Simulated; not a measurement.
# Lu2, PBEsol with spin-orbit coupling: a self-consistent calculation at fixed positions

Program: an electronic-structure code (development build), plane waves with its own PAW datasets. The cell is a known structure type with other elements put in, at an estimated volume. It was generated, and needn't be a real material.

## Input

Lengths are in Å, energies in eV and positions fractional. Keys for the starting density, mixing and convergence are left out.

```yaml
crystal:
  lattice:
    - [1.953425, 3.383429, 0.0]
    - [-1.953425, 3.383429, 0.0]
    - [0.0, 0.0, 6.430257]
  atoms:
    - { symbol: Lu, position: [0.3333, 0.3334, 0.25] }
    - { symbol: Lu, position: [0.6666, 0.6667, 0.75] }
kpoints:
  mp_grid: { grid: [5, 5, 3], shift: [0.0, 0.0, 0.5] }
magnetization:
  noncollinear: true
  spin_orbit: true
scf:
  occupations: { method: fermi_dirac, width: 0.1013 }
hamiltonian:
  pseudopotentials: { kind: paw_fr }
  xc: pbesol
basis:
  ecutwfc: 420
```

## Result

- Free energy: -29255.2165 eV per cell, -14627.6083 eV per atom (its zero depends on the PAW datasets)
- Energy extrapolated to zero smearing: -29255.1378 eV per cell
- Valence electrons: 50
- k-points at the start of the run: 18
- Spin: spinor wavefunctions, with every site's spin moment under 0.01 μB

Electrons near each atom are the smooth valence density's integral over a sphere (radii in Å: Lu 1.40). The spheres may overlap, only waves up to 11 Å⁻¹ are summed, and the values aren't ionic charges.

| Atom | Electrons |
|---|---|
| Lu 1 | 22.58 |
| Lu 2 | 22.58 |

Long-wave Fourier components of the smooth valence density, as its integral over the cell times exp(-iG·r), in electrons:

| h k l | d, Å | Re | Im |
|---|---|---|---|
| 0 1 0 | 3.383 | -18.2 | 0.01 |
| 1 0 0 | 3.383 | -18.2 | -0.01 |
| 1 1 0 | 3.383 | -18.2 | 0.00 |
| 0 0 2 | 3.215 | -35.4 | 0.00 |
| 0 1 1 | 2.994 | -29.5 | 0.01 |
| 0 1 -1 | 2.994 | 29.5 | -0.01 |
| 1 0 1 | 2.994 | -29.5 | -0.01 |
| 1 0 -1 | 2.994 | 29.5 | 0.01 |
| 1 1 1 | 2.994 | 29.5 | 0.00 |
| 1 1 -1 | 2.994 | -29.5 | 0.00 |
| 0 1 2 | 2.331 | 14.6 | 0.00 |
| 0 1 -2 | 2.331 | 14.6 | 0.00 |
| 1 0 2 | 2.331 | 14.6 | 0.00 |
| 1 0 -2 | 2.331 | 14.6 | 0.00 |

This state isn't known to be the ground state.
